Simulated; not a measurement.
# Al4Li4O8, a composed functional: a self-consistent calculation at fixed positions

Program: an electronic-structure code (development build), plane waves with its own PAW datasets. The cell matches entry 1008166 of the Crystallography Open Database, at 0.994 times its volume per atom.

## Input

Lengths are in Å, energies in eV and positions fractional. Keys for the starting density, mixing and convergence are left out.

```yaml
crystal:
  lattice:
    - [5.159255, 0.0, 0.0]
    - [0.0, 5.159255, 0.0]
    - [0.0, 0.0, 6.281917]
  atoms:
    - { symbol: Al, position: [0.176, 0.176, 0.0] }
    - { symbol: Al, position: [0.324, 0.676, 0.25] }
    - { symbol: Al, position: [0.824, 0.824, 0.5] }
    - { symbol: Al, position: [0.676, 0.324, 0.75] }
    - { symbol: Li, position: [0.811, 0.811, 0.0] }
    - { symbol: Li, position: [0.689, 0.311, 0.25] }
    - { symbol: Li, position: [0.189, 0.189, 0.5] }
    - { symbol: Li, position: [0.311, 0.689, 0.75] }
    - { symbol: O, position: [0.211, 0.835, 0.022] }
    - { symbol: O, position: [0.665, 0.711, 0.272] }
    - { symbol: O, position: [0.789, 0.165, 0.522] }
    - { symbol: O, position: [0.335, 0.289, 0.772] }
    - { symbol: O, position: [0.711, 0.665, 0.728] }
    - { symbol: O, position: [0.165, 0.789, 0.478] }
    - { symbol: O, position: [0.289, 0.335, 0.228] }
    - { symbol: O, position: [0.835, 0.211, 0.978] }
kpoints:
  mp_grid: { grid: [4, 4, 3], shift: [0.0, 0.0, 0.5] }
magnetization:
  spin_polarized: false
scf:
  occupations: { method: fermi_dirac }
  lower_state_search: "off"
hamiltonian:
  pseudopotentials: { kind: paw }
  xc: { exchange: b88, correlation: pbe }
basis:
  ecutwfc: 420
```

## Result

- Free energy: -7552.7344 eV per cell, -472.0459 eV per atom (its zero depends on the PAW datasets)
- Energy extrapolated to zero smearing: -7552.7344 eV per cell
- Valence electrons: 72
- k-points at the start of the run: 12
- Spin: not polarised

Electrons near each atom are the smooth valence density's integral over a sphere (radii in Å: Al 1.40, Li 1.40, O 0.95). The spheres may overlap, only waves up to 11 Å⁻¹ are summed, and the values aren't ionic charges.

| Atom | Electrons |
|---|---|
| Al 1 | 4.47 |
| Al 2 | 4.47 |
| Al 3 | 4.47 |
| Al 4 | 4.47 |
| Li 5 | 3.53 |
| Li 6 | 3.53 |
| Li 7 | 3.53 |
| Li 8 | 3.53 |
| O 9 | 5.86 |
| O 10 | 5.86 |
| O 11 | 5.86 |
| O 12 | 5.86 |
| O 13 | 5.86 |
| O 14 | 5.86 |
| O 15 | 5.86 |
| O 16 | 5.86 |

Long-wave Fourier components of the smooth valence density, as its integral over the cell times exp(-iG·r), in electrons:

| h k l | d, Å | Re | Im |
|---|---|---|---|
| 0 1 1 | 3.987 | 1.63 | -1.63 |
| 0 1 -1 | 3.987 | -1.63 | -1.63 |
| 1 0 1 | 3.987 | -1.63 | -1.63 |
| 1 0 -1 | 3.987 | 1.63 | -1.63 |
| 1 1 0 | 3.648 | 6.87 | 0.00 |
| 1 -1 0 | 3.648 | 6.87 | 0.00 |
| 1 1 1 | 3.155 | 0.00 | -1.70 |
| 1 1 -1 | 3.155 | 0.00 | -1.70 |
| 1 -1 1 | 3.155 | 1.70 | 0.00 |
| 1 -1 -1 | 3.155 | -1.70 | 0.00 |
| 0 1 2 | 2.683 | 15.5 | 0.00 |
| 0 1 -2 | 2.683 | 15.5 | 0.00 |
| 1 0 2 | 2.683 | 15.5 | 0.00 |
| 1 0 -2 | 2.683 | 15.5 | 0.00 |

This state isn't known to be the ground state.
